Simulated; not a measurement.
# Pr2Pt2K2O6, r2SCAN: a self-consistent calculation at fixed positions

Program: an electronic-structure code (development build), plane waves with its own PAW datasets. The cell is a known structure type with other elements put in, at an estimated volume. It was generated, and needn't be a real material.

## Input

Lengths are in Å, energies in eV and positions fractional. Keys for the starting density, mixing and convergence are left out.

```yaml
crystal:
  lattice:
    - [0.0, 4.009575, 0.0]
    - [6.718085, -2.004787, 0.0]
    - [1.956795, 0.0, -7.223141]
  atoms:
    - { symbol: Pr, position: [0.65052, 0.30104, 0.91897] }
    - { symbol: Pr, position: [0.34948, 0.69896, 0.08103] }
    - { symbol: Pt, position: [0.00665, 0.0133, 0.22254] }
    - { symbol: Pt, position: [0.99335, 0.9867, 0.77746] }
    - { symbol: K, position: [0.35751, 0.71502, 0.56441] }
    - { symbol: K, position: [0.64249, 0.28498, 0.43559] }
    - { symbol: O, position: [0.8322, 0.6644, 0.867] }
    - { symbol: O, position: [0.1678, 0.3356, 0.133] }
    - { symbol: O, position: [0.4938, 0.9876, 0.8011] }
    - { symbol: O, position: [0.5062, 0.0124, 0.1989] }
    - { symbol: O, position: [0.1515, 0.303, 0.7199] }
    - { symbol: O, position: [0.8485, 0.697, 0.2801] }
kpoints:
  mp_grid: { grid: [5, 3, 3], shift: [0.5, 0.0, 0.5] }
magnetization:
  spin_polarized: false
scf:
  occupations: { method: fermi_dirac }
  lower_state_search: standard
hamiltonian:
  pseudopotentials: { kind: paw }
  xc: r2scan
basis:
  ecutwfc: 500
```

## Result

- Free energy: -45474.4515 eV per cell, -3789.5376 eV per atom (its zero depends on the PAW datasets)
- Energy extrapolated to zero smearing: -45474.1344 eV per cell
- Valence electrons: 116
- k-points at the start of the run: 23
- Spin: not polarised

Electrons near each atom are the smooth valence density's integral over a sphere (radii in Å: Pr 1.40, Pt 1.40, K 1.40, O 0.95). The spheres may overlap, only waves up to 11 Å⁻¹ are summed, and the values aren't ionic charges.

| Atom | Electrons |
|---|---|
| Pr 1 | 10.36 |
| Pr 2 | 10.36 |
| Pt 3 | 17.25 |
| Pt 4 | 17.25 |
| K 5 | 7.87 |
| K 6 | 7.87 |
| O 7 | 5.66 |
| O 8 | 5.66 |
| O 9 | 5.77 |
| O 10 | 5.77 |
| O 11 | 5.65 |
| O 12 | 5.65 |

Long-wave Fourier components of the smooth valence density, as its integral over the cell times exp(-iG·r), in electrons:

| h k l | d, Å | Re | Im |
|---|---|---|---|
| 0 0 1 | 7.223 | 19.3 | 0.00 |
| 0 1 0 | 6.484 | 23.7 | 0.00 |
| 0 1 1 | 5.609 | 6.48 | 0.00 |
| 0 1 -1 | 4.299 | 0.39 | 0.00 |
| 1 0 0 | 3.831 | 10.6 | 0.00 |
| 1 -1 0 | 3.831 | 10.6 | 0.00 |
| 0 0 2 | 3.612 | -26.1 | 0.00 |
| 0 1 2 | 3.578 | -25.1 | 0.00 |
| 1 0 1 | 3.498 | 2.01 | 0.00 |
| 1 -1 -1 | 3.498 | 2.01 | 0.00 |
| 0 2 1 | 3.297 | -1.13 | 0.00 |
| 1 -1 1 | 3.281 | 3.61 | 0.00 |
| 1 0 -1 | 3.281 | 3.61 | 0.00 |
| 0 2 0 | 3.242 | 0.51 | 0.00 |

This state isn't known to be the ground state.
